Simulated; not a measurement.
# Ge2Y2Zn2, r2SCAN: a self-consistent calculation at fixed positions

Program: an electronic-structure code (development build), plane waves with its own PAW datasets. The cell is a known structure type with other elements put in, then strained and with its atoms displaced. It was generated, and needn't be a real material.

## Input

Lengths are in Å, energies in eV and positions fractional. Keys for the starting density, mixing and convergence are left out.

```yaml
crystal:
  lattice:
    - [4.251488, -0.006788, -0.003886]
    - [-2.131622, 3.663888, 0.001106]
    - [-0.008418, -0.002093, 9.175101]
  atoms:
    - { symbol: Ge, position: [0.291528, 0.648679, 0.269206] }
    - { symbol: Ge, position: [0.584201, 0.235174, 0.738576] }
    - { symbol: "Y", position: [0.025762, 0.012427, 0.970686] }
    - { symbol: "Y", position: [0.000641, 0.062631, 0.507531] }
    - { symbol: Zn, position: [0.327738, 0.678284, 0.773516] }
    - { symbol: Zn, position: [0.676958, 0.388619, 0.244516] }
kpoints:
  mp_grid: { grid: [5, 5, 2], shift: [0.0, 0.0, 0.0] }
magnetization:
  spin_polarized: false
scf:
  occupations: { method: fermi_dirac }
  lower_state_search: "off"
hamiltonian:
  pseudopotentials: { kind: paw }
  xc: r2scan
basis:
  ecutwfc: 500
```

## Result

- Free energy: -22978.8861 eV per cell, -3829.8144 eV per atom (its zero depends on the PAW datasets)
- Energy extrapolated to zero smearing: -22978.8401 eV per cell
- Valence electrons: 74
- k-points at the start of the run: 26
- Spin: not polarised

Electrons near each atom are the smooth valence density's integral over a sphere (radii in Å: Ge 1.40, Y 1.40, Zn 1.40). The spheres may overlap, only waves up to 11 Å⁻¹ are summed, and the values aren't ionic charges.

| Atom | Electrons |
|---|---|
| Ge 1 | 13.03 |
| Ge 2 | 13.31 |
| Y 3 | 8.69 |
| Y 4 | 8.69 |
| Zn 5 | 11.69 |
| Zn 6 | 11.42 |

Long-wave Fourier components of the smooth valence density, as its integral over the cell times exp(-iG·r), in electrons:

| h k l | d, Å | Re | Im |
|---|---|---|---|
| 0 0 1 | 9.175 | -0.64 | 2.23 |
| 0 0 2 | 4.588 | -28.3 | 5.44 |
| 1 -1 0 | 3.682 | -8.68 | 0.01 |
| 1 0 0 | 3.671 | -8.12 | -5.95 |
| 0 1 0 | 3.660 | -4.53 | -2.62 |
| 1 -1 -1 | 3.418 | 0.14 | -0.94 |
| 1 -1 1 | 3.415 | 1.22 | -3.72 |
| 1 0 -1 | 3.411 | -0.92 | 4.14 |
| 1 0 1 | 3.406 | 0.99 | -6.17 |
| 0 1 -1 | 3.400 | -4.84 | -8.90 |
| 0 1 1 | 3.399 | 5.19 | 14.1 |
| 0 0 3 | 3.058 | 0.28 | 4.01 |
| 1 -1 -2 | 2.873 | 31.9 | 4.10 |
| 1 -1 2 | 2.869 | 21.8 | 2.98 |

This state isn't known to be the ground state.
